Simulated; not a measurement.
# N2Zr2Bi, a composed functional: a self-consistent calculation at fixed positions

Program: an electronic-structure code (development build), plane waves with its own PAW datasets. The cell is a known structure type with other elements put in, at an estimated volume. It was generated, and needn't be a real material.

## Input

Lengths are in Å, energies in eV and positions fractional. Keys for the starting density, mixing and convergence are left out.

```yaml
crystal:
  lattice:
    - [0.0, 3.706007, 0.0]
    - [3.706007, 0.0, 0.0]
    - [1.853004, 1.853004, -5.917614]
  atoms:
    - { symbol: "N", position: [0.25, 0.75, 0.5] }
    - { symbol: "N", position: [0.75, 0.25, 0.5] }
    - { symbol: Zr, position: [0.344, 0.344, 0.312] }
    - { symbol: Zr, position: [0.656, 0.656, 0.688] }
    - { symbol: Bi, position: [0.0, 0.0, 0.0] }
kpoints:
  mp_grid: { grid: [5, 5, 3], shift: [0.0, 0.0, 0.0] }
magnetization:
  spin_polarized: false
scf:
  occupations: { method: fermi_dirac }
  lower_state_search: "off"
hamiltonian:
  pseudopotentials: { kind: paw }
  xc: { exchange: { slater: 0.48, pbe: 0.52 }, correlation: lyp }
basis:
  ecutwfc: 420
```

## Result

- Free energy: -21162.3202 eV per cell, -4232.4640 eV per atom (its zero depends on the PAW datasets)
- Energy extrapolated to zero smearing: -21162.2996 eV per cell
- Valence electrons: 49
- k-points at the start of the run: 24
- Spin: not polarised

Electrons near each atom are the smooth valence density's integral over a sphere (radii in Å: N 1.02, Zr 1.40, Bi 1.40). The spheres may overlap, only waves up to 11 Å⁻¹ are summed, and the values aren't ionic charges.

| Atom | Electrons |
|---|---|
| N 1 | 4.99 |
| N 2 | 4.99 |
| Zr 3 | 10.30 |
| Zr 4 | 10.30 |
| Bi 5 | 13.06 |

Long-wave Fourier components of the smooth valence density, as its integral over the cell times exp(-iG·r), in electrons:

| h k l | d, Å | Re | Im |
|---|---|---|---|
| 0 0 1 | 5.918 | -4.19 | 0.00 |
| 0 1 0 | 3.537 | 1.57 | 0.00 |
| 0 1 1 | 3.537 | 1.57 | 0.00 |
| 1 0 0 | 3.537 | 1.57 | 0.00 |
| 1 0 1 | 3.537 | 1.57 | 0.00 |
| 0 0 2 | 2.959 | 6.46 | 0.00 |
| 0 1 2 | 2.701 | 17.2 | 0.00 |
| 0 1 -1 | 2.701 | 17.2 | 0.00 |
| 1 0 2 | 2.701 | 17.2 | 0.00 |
| 1 0 -1 | 2.701 | 17.2 | 0.00 |
| 1 1 1 | 2.620 | 10.4 | 0.00 |
| 1 -1 0 | 2.620 | 10.4 | 0.00 |
| 1 -1 1 | 2.396 | 8.12 | 0.00 |
| 1 -1 -1 | 2.396 | 8.12 | 0.00 |

This state isn't known to be the ground state.
